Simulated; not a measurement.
# Te3KBi, r2SCAN with spin-orbit coupling: a self-consistent calculation at fixed positions

Program: an electronic-structure code (development build), plane waves with its own PAW datasets. The cell is a known structure type with other elements put in, then strained and with its atoms displaced. It was generated, and needn't be a real material.

## Input

Lengths are in Å, energies in eV and positions fractional. Keys for the starting density, mixing and convergence are left out.

```yaml
crystal:
  lattice:
    - [5.396877, 0.058443, -0.099171]
    - [0.058443, 5.542843, -0.001339]
    - [-0.099171, -0.001339, 5.499912]
  atoms:
    - { symbol: Te, position: [0.46592, 0.97922, 0.013099] }
    - { symbol: Te, position: [0.96043, 0.522393, 0.993836] }
    - { symbol: Te, position: [0.018611, 0.036266, 0.474613] }
    - { symbol: K, position: [0.514205, 0.483118, 0.515575] }
    - { symbol: Bi, position: [0.024507, 0.02555, 0.966688] }
kpoints:
  mp_grid: { grid: [4, 3, 4], shift: [0.0, 0.0, 0.5] }
magnetization:
  noncollinear: true
  spin_orbit: true
scf:
  occupations: { method: gaussian, width: 0.0289 }
hamiltonian:
  pseudopotentials: { kind: paw_fr }
  xc: r2scan
basis:
  ecutwfc: 500
```

## Result

- Free energy: -34868.1070 eV per cell, -6973.6214 eV per atom (its zero depends on the PAW datasets)
- Energy extrapolated to zero smearing: -34868.1061 eV per cell
- Valence electrons: 72
- k-points at the start of the run: 24
- Spin: spinor wavefunctions, with every site's spin moment under 0.01 μB

Electrons near each atom are the smooth valence density's integral over a sphere (radii in Å: Te 1.40, K 1.40, Bi 1.40). The spheres may overlap, only waves up to 11 Å⁻¹ are summed, and the values aren't ionic charges.

| Atom | Electrons |
|---|---|
| Te 1 | 14.34 |
| Te 2 | 14.18 |
| Te 3 | 14.20 |
| K 4 | 7.81 |
| Bi 5 | 13.29 |

Long-wave Fourier components of the smooth valence density, as its integral over the cell times exp(-iG·r), in electrons:

| h k l | d, Å | Re | Im |
|---|---|---|---|
| 0 1 0 | 5.542 | 17.7 | -2.09 |
| 0 0 1 | 5.497 | 18.0 | 0.48 |
| 1 0 0 | 5.393 | 17.7 | -2.28 |
| 1 0 -1 | 3.922 | 4.61 | -1.32 |
| 1 1 0 | 3.907 | 4.14 | -11.9 |
| 0 1 1 | 3.903 | 4.60 | 3.03 |
| 0 1 -1 | 3.903 | 4.52 | 6.41 |
| 1 -1 0 | 3.825 | 5.14 | -5.09 |
| 1 0 1 | 3.782 | 3.93 | 0.66 |
| 1 1 -1 | 3.225 | -25.7 | -4.85 |
| 1 -1 -1 | 3.178 | -25.9 | -5.70 |
| 1 1 1 | 3.146 | -25.6 | -2.60 |
| 1 -1 1 | 3.102 | -24.7 | -3.35 |
| 0 2 0 | 2.771 | 36.1 | -5.33 |

This state isn't known to be the ground state.
